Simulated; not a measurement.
# BaNd2NiO5, r2SCAN: a self-consistent calculation at fixed positions

Program: an electronic-structure code (development build), plane waves with its own PAW datasets. The cell is strained, with displaced atoms. It was generated, and needn't be a real material.

## Input

Lengths are in Å, energies in eV and positions fractional. Keys for the starting density, mixing and convergence are left out.

```yaml
crystal:
  lattice:
    - [-0.084531, 6.011981, -0.036138]
    - [3.804334, -0.054563, -0.105565]
    - [2.020482, 3.014192, -5.643354]
  atoms:
    - { symbol: Ba, position: [0.025012, 0.034241, 0.979068] }
    - { symbol: Nd, position: [0.678404, 0.182676, 0.61676] }
    - { symbol: Nd, position: [0.303668, 0.809451, 0.399866] }
    - { symbol: Ni, position: [0.505292, 0.516308, 0.986108] }
    - { symbol: O, position: [0.125302, 0.385606, 0.2719] }
    - { symbol: O, position: [0.629125, 0.360911, 0.260076] }
    - { symbol: O, position: [0.896588, 0.653796, 0.702718] }
    - { symbol: O, position: [0.375723, 0.645269, 0.738435] }
    - { symbol: O, position: [0.524459, 0.01222, 0.987589] }
kpoints:
  mp_grid: { grid: [4, 5, 3], shift: [0.5, 0.0, 0.5] }
magnetization:
  spin_polarized: false
scf:
  occupations: { method: gaussian, width: 0.0912 }
  lower_state_search: standard
hamiltonian:
  pseudopotentials: { kind: paw }
  xc: r2scan
basis:
  ecutwfc: 500
```

## Result

- Free energy: -29348.6618 eV per cell, -3260.9624 eV per atom (its zero depends on the PAW datasets)
- Energy extrapolated to zero smearing: -29348.6086 eV per cell
- Valence electrons: 86
- k-points at the start of the run: 30
- Spin: not polarised

Electrons near each atom are the smooth valence density's integral over a sphere (radii in Å: Ba 1.40, Nd 1.40, Ni 1.38, O 0.95). The spheres may overlap, only waves up to 11 Å⁻¹ are summed, and the values aren't ionic charges.

| Atom | Electrons |
|---|---|
| Ba 1 | 7.40 |
| Nd 2 | 11.74 |
| Nd 3 | 11.61 |
| Ni 4 | 18.20 |
| O 5 | 5.64 |
| O 6 | 5.64 |
| O 7 | 5.67 |
| O 8 | 5.72 |
| O 9 | 5.85 |

Long-wave Fourier components of the smooth valence density, as its integral over the cell times exp(-iG·r), in electrons:

| h k l | d, Å | Re | Im |
|---|---|---|---|
| 0 0 1 | 5.566 | 8.90 | 3.42 |
| 1 0 1 | 5.319 | -21.5 | -0.84 |
| 1 0 0 | 5.258 | -22.5 | -0.56 |
| 0 1 1 | 3.659 | -13.9 | 0.13 |
| 0 1 0 | 3.534 | -11.9 | 1.22 |
| 1 -1 0 | 3.254 | -2.55 | 1.11 |
| 1 0 2 | 3.176 | -1.22 | -2.56 |
| 1 1 1 | 3.170 | 0.05 | -1.37 |
| 1 0 -1 | 3.138 | -4.31 | 2.49 |
| 2 0 1 | 3.005 | 16.2 | 0.20 |
| 1 -1 -1 | 2.861 | 21.9 | 1.24 |
| 1 1 2 | 2.821 | 21.7 | 0.21 |
| 0 0 2 | 2.783 | 6.12 | 2.16 |
| 1 -1 1 | 2.760 | 20.5 | 3.44 |

This state isn't known to be the ground state.
